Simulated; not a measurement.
# Cu4Ru8, a composed functional: a self-consistent calculation at fixed positions

Program: an electronic-structure code (development build), plane waves with its own PAW datasets. The cell is a known structure type with other elements put in, at an estimated volume. It was generated, and needn't be a real material.

## Input

Lengths are in Å, energies in eV and positions fractional. Keys for the starting density, mixing and convergence are left out.

```yaml
crystal:
  lattice:
    - [-4.428895, 2.580185, 0.0]
    - [0.0, 2.580185, 8.911503]
    - [4.428895, 2.580185, 0.0]
  atoms:
    - { symbol: Cu, position: [0.872, 0.256, 0.872] }
    - { symbol: Cu, position: [0.128, 0.744, 0.128] }
    - { symbol: Cu, position: [0.878, 0.244, 0.378] }
    - { symbol: Cu, position: [0.622, 0.756, 0.122] }
    - { symbol: Ru, position: [0.589, 0.822, 0.589] }
    - { symbol: Ru, position: [0.411, 0.178, 0.411] }
    - { symbol: Ru, position: [0.161, 0.678, 0.661] }
    - { symbol: Ru, position: [0.339, 0.322, 0.839] }
    - { symbol: Ru, position: [0.839, 0.0, 0.161] }
    - { symbol: Ru, position: [0.161, 0.0, 0.839] }
    - { symbol: Ru, position: [0.911, 0.5, 0.089] }
    - { symbol: Ru, position: [0.589, 0.5, 0.411] }
kpoints:
  mp_grid: { grid: [4, 2, 4], shift: [0.0, 0.0, 0.0] }
magnetization:
  spin_polarized: false
scf:
  occupations: { method: fermi_dirac, width: 0.1058 }
  lower_state_search: "off"
hamiltonian:
  pseudopotentials: { kind: paw }
  xc: { exchange: { b88: 0.19, slater: 0.81 }, correlation: lda }
basis:
  ecutwfc: 420
```

## Result

- Free energy: -72641.0297 eV per cell, -6053.4191 eV per atom (its zero depends on the PAW datasets)
- Energy extrapolated to zero smearing: -72640.5442 eV per cell
- Valence electrons: 204
- k-points at the start of the run: 14
- Spin: not polarised

Electrons near each atom are the smooth valence density's integral over a sphere (radii in Å: Cu 1.40, Ru 1.40). The spheres may overlap, only waves up to 11 Å⁻¹ are summed, and the values aren't ionic charges.

| Atom | Electrons |
|---|---|
| Cu 1 | 18.76 |
| Cu 2 | 18.76 |
| Cu 3 | 18.76 |
| Cu 4 | 18.76 |
| Ru 5 | 14.72 |
| Ru 6 | 14.72 |
| Ru 7 | 14.72 |
| Ru 8 | 14.72 |
| Ru 9 | 14.70 |
| Ru 10 | 14.70 |
| Ru 11 | 14.70 |
| Ru 12 | 14.70 |

Long-wave Fourier components of the smooth valence density, as its integral over the cell times exp(-iG·r), in electrons:

| h k l | d, Å | Re | Im |
|---|---|---|---|
| 0 2 0 | 4.456 | -47.3 | 0.00 |
| 0 0 1 | 4.326 | 15.1 | -15.1 |
| 0 1 1 | 4.326 | 15.1 | 15.1 |
| 1 0 0 | 4.326 | 15.1 | 15.1 |
| 1 1 0 | 4.326 | 15.1 | -15.1 |
| 1 1 -1 | 3.966 | -2.44 | 0.00 |
| 1 -1 -1 | 3.966 | -2.44 | 0.00 |
| 0 1 -1 | 3.566 | -9.20 | 9.20 |
| 1 -1 0 | 3.566 | -9.20 | 9.20 |
| 0 2 1 | 3.566 | -9.20 | 9.20 |
| 1 2 0 | 3.566 | -9.20 | -9.20 |
| 0 2 -1 | 2.784 | 8.35 | 8.35 |
| 0 3 1 | 2.784 | 8.35 | 8.35 |
| 1 3 0 | 2.784 | 8.35 | -8.35 |

This state isn't known to be the ground state.
